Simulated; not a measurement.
# In2ZnTe4, r2SCAN with spin-orbit coupling: a self-consistent calculation at fixed positions

Program: an electronic-structure code (development build), plane waves with its own PAW datasets. The cell is strained, with displaced atoms. It was generated, and needn't be a real material.

## Input

Lengths are in Å, energies in eV and positions fractional. Keys for the starting density, mixing and convergence are left out.

```yaml
crystal:
  lattice:
    - [0.003398, 6.317541, -0.00146]
    - [6.317138, 0.003398, -0.007729]
    - [3.167995, 3.161929, -6.306424]
  atoms:
    - { symbol: In, position: [0.507903, 0.477418, 0.997839] }
    - { symbol: In, position: [0.730435, 0.263366, 0.520179] }
    - { symbol: Zn, position: [0.018884, 0.998701, 0.013642] }
    - { symbol: Te, position: [0.382883, 0.37573, 0.749708] }
    - { symbol: Te, position: [0.620299, 0.079914, 0.256744] }
    - { symbol: Te, position: [0.884598, 0.879317, 0.73523] }
    - { symbol: Te, position: [0.129604, 0.596478, 0.245567] }
kpoints:
  mp_grid: { grid: [3, 3, 3], shift: [0.0, 0.0, 0.0] }
magnetization:
  noncollinear: true
  spin_orbit: true
scf:
  occupations: { method: gaussian, width: 0.1957 }
hamiltonian:
  pseudopotentials: { kind: paw_fr }
  xc: r2scan
basis:
  ecutwfc: 500
```

## Result

- Free energy: -42464.0942 eV per cell, -6066.2992 eV per atom (its zero depends on the PAW datasets)
- Energy extrapolated to zero smearing: -42464.0942 eV per cell
- Valence electrons: 102
- k-points at the start of the run: 14
- Spin: spinor wavefunctions, with every site's spin moment under 0.01 μB

Electrons near each atom are the smooth valence density's integral over a sphere (radii in Å: In 1.40, Zn 1.40, Te 1.40). The spheres may overlap, only waves up to 11 Å⁻¹ are summed, and the values aren't ionic charges.

| Atom | Electrons |
|---|---|
| In 1 | 11.50 |
| In 2 | 11.56 |
| Zn 3 | 11.06 |
| Te 4 | 14.30 |
| Te 5 | 14.13 |
| Te 6 | 14.13 |
| Te 7 | 14.20 |

Long-wave Fourier components of the smooth valence density, as the integral over the cell of the density times exp(-iG·r), in electrons:

| h k l | d, Å | Re | Im |
|---|---|---|---|
| 0 0 1 | 6.302 | 9.33 | 0.57 |
| 0 1 1 | 5.653 | 1.89 | 7.07 |
| 1 0 1 | 5.649 | -1.12 | -13.3 |
| 1 0 0 | 5.647 | -1.97 | 9.26 |
| 0 1 0 | 5.642 | 0.04 | -11.1 |
| 1 1 1 | 4.469 | 8.94 | 5.95 |
| 1 -1 0 | 4.465 | 10.4 | -0.43 |
| 1 1 2 | 3.649 | 31.3 | -46.5 |
| 1 -1 -1 | 3.645 | 19.3 | -42.5 |
| 1 1 0 | 3.642 | 23.1 | 43.2 |
| 1 -1 1 | 3.641 | 31.2 | 40.3 |
| 0 1 2 | 3.502 | -0.70 | -11.5 |
| 1 0 2 | 3.499 | 2.08 | 4.06 |
| 1 0 -1 | 3.498 | 2.84 | -9.41 |

This state isn't known to be the ground state.
